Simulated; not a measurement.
# TaAl3, PBE: a self-consistent calculation at fixed positions

Program: an electronic-structure code (development build), plane waves with its own PAW datasets. The cell matches entry 4312726 of the Crystallography Open Database, at 0.964 times its volume per atom.

## Input

Lengths are in Å, energies in eV and positions fractional. Keys for the starting density, mixing and convergence are left out.

```yaml
crystal:
  lattice:
    - [-1.89712867, 1.89712867, 4.21791582]
    - [1.89712867, -1.89712867, 4.21791582]
    - [1.89712867, 1.89712867, -4.21791582]
  atoms:
    - { symbol: Ta, position: [0.5, 0.5, 0.0] }
    - { symbol: Al, position: [0.0, 0.0, 0.0] }
    - { symbol: Al, position: [0.75, 0.25, 0.5] }
    - { symbol: Al, position: [0.25, 0.75, 0.5] }
kpoints:
  mp_grid: { grid: [5, 5, 7], shift: [0.5, 0.5, 0.0] }
magnetization:
  spin_polarized: true
scf:
  occupations: { method: gaussian, width: 0.0959 }
hamiltonian:
  pseudopotentials: { kind: paw }
  xc: pbe
basis:
  ecutwfc: 420
```

## Result

- Free energy: -11545.9572 eV per cell, -2886.4893 eV per atom (its zero depends on the PAW datasets)
- Energy extrapolated to zero smearing: -11545.9563 eV per cell
- Valence electrons: 22
- k-points at the start of the run: 54
- Spin: collinear, with every site's spin moment under 0.01 μB

Electrons near each atom are the smooth valence density's integral over a sphere (radii in Å: Ta 1.40, Al 1.40). The spheres may overlap, only waves up to 11 Å⁻¹ are summed, and the values aren't ionic charges.

| Atom | Electrons |
|---|---|
| Ta 1 | 11.41 |
| Al 2 | 2.49 |
| Al 3 | 2.43 |
| Al 4 | 2.43 |

Long-wave Fourier components of the smooth valence density, as its integral over the cell times exp(-iG·r), in electrons:

| h k l | d, Å | Re | Im |
|---|---|---|---|
| 1 1 -1 | 4.218 | 7.67 | 0.00 |
| 0 1 0 | 3.460 | -6.86 | 0.00 |
| 0 1 -1 | 3.460 | -6.86 | 0.00 |
| 1 0 0 | 3.460 | -6.86 | 0.00 |
| 1 0 -1 | 3.460 | -6.86 | 0.00 |
| 0 0 1 | 2.683 | 5.41 | 0.00 |
| 1 -1 0 | 2.683 | 5.40 | 0.00 |
| 2 0 -1 | 2.264 | 4.29 | 0.00 |
| 0 2 -1 | 2.264 | 4.29 | 0.00 |
| 1 1 0 | 2.264 | 4.29 | 0.00 |
| 1 1 -2 | 2.264 | 4.29 | 0.00 |
| 2 1 -2 | 2.259 | -4.20 | 0.00 |
| 1 2 -2 | 2.259 | -4.20 | 0.00 |
| 1 2 -1 | 2.259 | -4.20 | 0.00 |

This state isn't known to be the ground state.
